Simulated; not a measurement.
# Ga2P2, a composed functional: a self-consistent calculation at fixed positions

Program: an electronic-structure code (development build), plane waves with its own PAW datasets. The cell is strained, with displaced atoms. It was generated, and needn't be a real material.

## Input

Lengths are in Å, energies in eV and positions fractional. Keys for the starting density, mixing and convergence are left out.

```yaml
crystal:
  lattice:
    - [-2.685862, 5.409417, 2.660881]
    - [2.685089, -0.012143, 2.684393]
    - [2.742416, 2.76772, -0.06947]
  atoms:
    - { symbol: Ga, position: [0.999635, 0.93476, 0.021306] }
    - { symbol: Ga, position: [0.499947, 0.508148, 0.913093] }
    - { symbol: P, position: [0.099587, 0.32135, 0.290973] }
    - { symbol: P, position: [0.650799, 0.875441, 0.208601] }
kpoints:
  mp_grid: { grid: [3, 6, 6], shift: [0.5, 0.5, 0.0] }
magnetization:
  spin_polarized: false
scf:
  occupations: { method: fermi_dirac }
  lower_state_search: "off"
hamiltonian:
  pseudopotentials: { kind: paw }
  xc: { exchange: rpbe, correlation: lda }
basis:
  ecutwfc: 420
```

## Result

- Free energy: -9196.0607 eV per cell, -2299.0152 eV per atom (its zero depends on the PAW datasets)
- Energy extrapolated to zero smearing: -9196.0606 eV per cell
- Valence electrons: 36
- k-points at the start of the run: 54
- Spin: not polarised

Electrons near each atom are the smooth valence density's integral over a sphere (radii in Å: Ga 1.40, P 1.39). The spheres may overlap, only waves up to 11 Å⁻¹ are summed, and the values aren't ionic charges.

| Atom | Electrons |
|---|---|
| Ga 1 | 12.55 |
| Ga 2 | 12.12 |
| P 3 | 4.76 |
| P 4 | 4.84 |

Long-wave Fourier components of the smooth valence density, as its integral over the cell times exp(-iG·r), in electrons:

| h k l | d, Å | Re | Im |
|---|---|---|---|
| 1 0 0 | 6.224 | 0.88 | 0.95 |
| 1 0 1 | 3.349 | 1.03 | -5.89 |
| 0 1 0 | 3.275 | -0.18 | 3.84 |
| 0 1 1 | 3.265 | 1.00 | -1.60 |
| 0 0 1 | 3.219 | 17.5 | -0.63 |
| 1 -1 0 | 3.129 | 18.5 | 0.84 |
| 2 0 0 | 3.112 | 18.5 | -3.82 |
| 1 1 1 | 3.111 | 16.4 | 10.9 |
| 2 0 1 | 2.738 | 13.0 | 3.36 |
| 1 -1 -1 | 2.713 | 13.1 | -5.90 |
| 1 1 0 | 2.712 | 13.7 | 2.56 |
| 1 0 -1 | 2.536 | 0.49 | 6.11 |
| 2 -1 0 | 2.480 | -0.81 | -3.35 |
| 2 1 1 | 2.466 | 0.29 | -1.30 |

This state isn't known to be the ground state.
